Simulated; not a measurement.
# Zn2Fe4O8, PBE: a self-consistent calculation at fixed positions

Program: an electronic-structure code (development build), plane waves with its own PAW datasets. The cell is strained, with displaced atoms. It was generated, and needn't be a real material.

## Input

Lengths are in Å, energies in eV and positions fractional. Keys for the starting density, mixing and convergence are left out.

```yaml
crystal:
  lattice:
    - [-0.001275, 4.303366, 4.308274]
    - [4.293427, 0.002259, 4.304739]
    - [4.301582, 4.307986, -0.005895]
  atoms:
    - { symbol: Zn, position: [0.130651, 0.125445, 0.123042] }
    - { symbol: Zn, position: [0.871412, 0.881575, 0.871757] }
    - { symbol: Fe, position: [0.500582, 0.49735, 0.504247] }
    - { symbol: Fe, position: [0.994892, 0.500757, 0.508324] }
    - { symbol: Fe, position: [0.500315, 0.507001, 0.990709] }
    - { symbol: Fe, position: [0.497912, 0.989815, 0.503166] }
    - { symbol: O, position: [0.269263, 0.254122, 0.266137] }
    - { symbol: O, position: [0.292047, 0.735374, 0.739025] }
    - { symbol: O, position: [0.273957, 0.265983, 0.704346] }
    - { symbol: O, position: [0.742179, 0.281066, 0.736298] }
    - { symbol: O, position: [0.716271, 0.268335, 0.260301] }
    - { symbol: O, position: [0.733596, 0.746385, 0.745018] }
    - { symbol: O, position: [0.261587, 0.721738, 0.256027] }
    - { symbol: O, position: [0.740966, 0.735016, 0.288169] }
kpoints:
  mp_grid: { grid: [4, 4, 4], shift: [0.5, 0.0, 0.5] }
magnetization:
  spin_polarized: false
scf:
  occupations: { method: fermi_dirac }
  lower_state_search: "off"
hamiltonian:
  pseudopotentials: { kind: paw }
  xc: pbe
basis:
  ecutwfc: 420
```

## Result

- Free energy: -29094.7263 eV per cell, -2078.1947 eV per atom (its zero depends on the PAW datasets)
- Energy extrapolated to zero smearing: -29094.3515 eV per cell
- Valence electrons: 136
- k-points at the start of the run: 32
- Spin: not polarised

Electrons near each atom are the smooth valence density's integral over a sphere (radii in Å: Zn 1.40, Fe 1.40, O 0.95). The spheres may overlap, only waves up to 11 Å⁻¹ are summed, and the values aren't ionic charges.

| Atom | Electrons |
|---|---|
| Zn 1 | 11.44 |
| Zn 2 | 11.49 |
| Fe 3 | 15.97 |
| Fe 4 | 15.81 |
| Fe 5 | 15.89 |
| Fe 6 | 15.96 |
| O 7 | 5.60 |
| O 8 | 5.63 |
| O 9 | 5.61 |
| O 10 | 5.62 |
| O 11 | 5.58 |
| O 12 | 5.62 |
| O 13 | 5.59 |
| O 14 | 5.61 |

Long-wave Fourier components of the smooth valence density, as the integral over the cell of the density times exp(-iG·r), in electrons:

| h k l | d, Å | Re | Im |
|---|---|---|---|
| 0 0 1 | 4.977 | -18.2 | 2.30 |
| 1 0 0 | 4.970 | -19.2 | 0.40 |
| 1 1 1 | 4.968 | 17.2 | 0.81 |
| 0 1 0 | 4.965 | -17.4 | 1.02 |
| 1 1 0 | 4.309 | -0.02 | -1.80 |
| 1 0 1 | 4.304 | -0.67 | -1.14 |
| 0 1 1 | 4.298 | 0.26 | -0.81 |
| 1 0 -1 | 3.047 | 17.9 | 0.73 |
| 0 1 -1 | 3.046 | 17.7 | 1.30 |
| 2 1 1 | 3.045 | -17.6 | -0.99 |
| 1 1 2 | 3.044 | -17.6 | 0.06 |
| 1 2 1 | 3.040 | -17.4 | 2.93 |
| 1 -1 0 | 3.039 | 17.5 | 0.36 |
| 1 1 -1 | 2.600 | 31.5 | -0.30 |

This state isn't known to be the ground state. Spin polarisation was switched off, and a magnetic state may lie much lower.
